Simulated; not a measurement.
# K2OsCl5, PBE: a self-consistent calculation at fixed positions

Program: an electronic-structure code (development build), plane waves with its own PAW datasets. The cell is a crystal's, with a point defect. It was generated, and needn't be a real material.

## Input

Lengths are in Å, energies in eV and positions fractional. Keys for the starting density, mixing and convergence are left out.

```yaml
crystal:
  lattice:
    - [0.042109, 4.861113, 4.834545]
    - [4.880846, 0.030865, 4.845789]
    - [4.890504, 4.882015, 0.021207]
  atoms:
    - { symbol: K, position: [0.218964, 0.247245, 0.275354] }
    - { symbol: K, position: [0.743525, 0.721563, 0.789703] }
    - { symbol: Os, position: [0.95272, 0.015361, 0.039749] }
    - { symbol: Cl, position: [0.742227, 0.269794, 0.209425] }
    - { symbol: Cl, position: [0.283652, 0.760811, 0.181811] }
    - { symbol: Cl, position: [0.209457, 0.742681, 0.798185] }
    - { symbol: Cl, position: [0.808005, 0.222563, 0.764541] }
    - { symbol: Cl, position: [0.742498, 0.782339, 0.263323] }
kpoints:
  mp_grid: { grid: [3, 3, 3], shift: [0.0, 0.5, 0.5] }
magnetization:
  spin_polarized: false
scf:
  occupations: { method: fermi_dirac }
  lower_state_search: "off"
hamiltonian:
  pseudopotentials: { kind: paw }
  xc: pbe
basis:
  ecutwfc: 420
```

## Result

- Free energy: -19864.0157 eV per cell, -2483.0020 eV per atom (its zero depends on the PAW datasets)
- Energy extrapolated to zero smearing: -19863.9231 eV per cell
- Valence electrons: 69
- k-points at the start of the run: 14
- Spin: not polarised

Electrons near each atom are the smooth valence density's integral over a sphere (radii in Å: K 1.40, Os 1.40, Cl 1.28). The spheres may overlap, only waves up to 11 Å⁻¹ are summed, and the values aren't ionic charges.

| Atom | Electrons |
|---|---|
| K 1 | 7.80 |
| K 2 | 7.82 |
| Os 3 | 15.51 |
| Cl 4 | 6.51 |
| Cl 5 | 6.27 |
| Cl 6 | 6.24 |
| Cl 7 | 6.49 |
| Cl 8 | 6.40 |

Long-wave Fourier components of the smooth valence density, as its integral over the cell times exp(-iG·r), in electrons:

| h k l | d, Å | Re | Im |
|---|---|---|---|
| 1 1 1 | 5.636 | 17.6 | 5.03 |
| 0 0 1 | 5.604 | 19.2 | -8.78 |
| 0 1 0 | 5.589 | 13.6 | 4.63 |
| 1 0 0 | 5.572 | 15.5 | 9.63 |
| 0 1 1 | 4.864 | 3.12 | -1.31 |
| 1 0 1 | 4.856 | 4.84 | 4.15 |
| 1 1 0 | 4.830 | 14.9 | -0.89 |
| 1 1 2 | 3.455 | 9.49 | -7.77 |
| 1 2 1 | 3.439 | 17.5 | 0.99 |
| 2 1 1 | 3.428 | 17.5 | 9.63 |
| 0 1 -1 | 3.421 | 16.7 | 6.26 |
| 1 -1 0 | 3.418 | 8.53 | 6.27 |
| 1 0 -1 | 3.416 | 14.9 | 3.49 |
| 1 2 2 | 2.945 | 10.4 | -0.21 |

This state isn't known to be the ground state.
